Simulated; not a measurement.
# Ge2NdAl2, a composed functional: a self-consistent calculation at fixed positions

Program: an electronic-structure code (development build), plane waves with its own PAW datasets. The cell is a known structure type with other elements put in, then strained and with its atoms displaced. It was generated, and needn't be a real material.

## Input

Lengths are in Å, energies in eV and positions fractional. Keys for the starting density, mixing and convergence are left out.

```yaml
crystal:
  lattice:
    - [-0.007154, 4.072338, -0.011512]
    - [4.036721, -0.007154, 0.011071]
    - [1.996989, 2.051096, -6.541334]
  atoms:
    - { symbol: Ge, position: [0.347144, 0.396325, 0.285897] }
    - { symbol: Ge, position: [0.609947, 0.623585, 0.730071] }
    - { symbol: Nd, position: [0.000512, 0.963926, 0.00083] }
    - { symbol: Al, position: [0.835305, 0.251117, 0.464659] }
    - { symbol: Al, position: [0.242618, 0.750582, 0.512319] }
kpoints:
  mp_grid: { grid: [5, 5, 3], shift: [0.5, 0.0, 0.0] }
magnetization:
  spin_polarized: false
scf:
  occupations: { method: fermi_dirac, width: 0.0375 }
  lower_state_search: "off"
hamiltonian:
  pseudopotentials: { kind: paw }
  xc: { exchange: rpbe, correlation: lda }
basis:
  ecutwfc: 420
```

## Result

- Free energy: -17187.7422 eV per cell, -3437.5484 eV per atom (its zero depends on the PAW datasets)
- Energy extrapolated to zero smearing: -17187.6838 eV per cell
- Valence electrons: 48
- k-points at the start of the run: 38
- Spin: not polarised

Electrons near each atom are the smooth valence density's integral over a sphere (radii in Å: Ge 1.40, Nd 1.40, Al 1.40). The spheres may overlap, only waves up to 11 Å⁻¹ are summed, and the values aren't ionic charges.

| Atom | Electrons |
|---|---|
| Ge 1 | 13.43 |
| Ge 2 | 13.15 |
| Nd 3 | 11.52 |
| Al 4 | 2.52 |
| Al 5 | 2.36 |

Long-wave Fourier components of the smooth valence density, as its integral over the cell times exp(-iG·r), in electrons:

| h k l | d, Å | Re | Im |
|---|---|---|---|
| 0 0 1 | 6.541 | 2.86 | -0.14 |
| 1 0 1 | 3.894 | -5.23 | -1.17 |
| 1 0 0 | 3.882 | -5.74 | -2.24 |
| 0 1 0 | 3.863 | -8.47 | 3.00 |
| 0 1 1 | 3.851 | -3.35 | 3.20 |
| 0 0 2 | 3.271 | -10.5 | 2.06 |
| 1 0 2 | 2.985 | 23.9 | 0.52 |
| 0 1 -1 | 2.970 | 21.7 | 1.30 |
| 1 0 -1 | 2.968 | 22.2 | 3.23 |
| 0 1 2 | 2.954 | 24.5 | -1.47 |
| 1 -1 0 | 2.872 | 23.8 | 2.54 |
| 1 1 1 | 2.862 | 23.8 | 1.94 |
| 1 -1 1 | 2.637 | 4.76 | -1.60 |
| 1 -1 -1 | 2.622 | 0.80 | -2.60 |

This state isn't known to be the ground state.
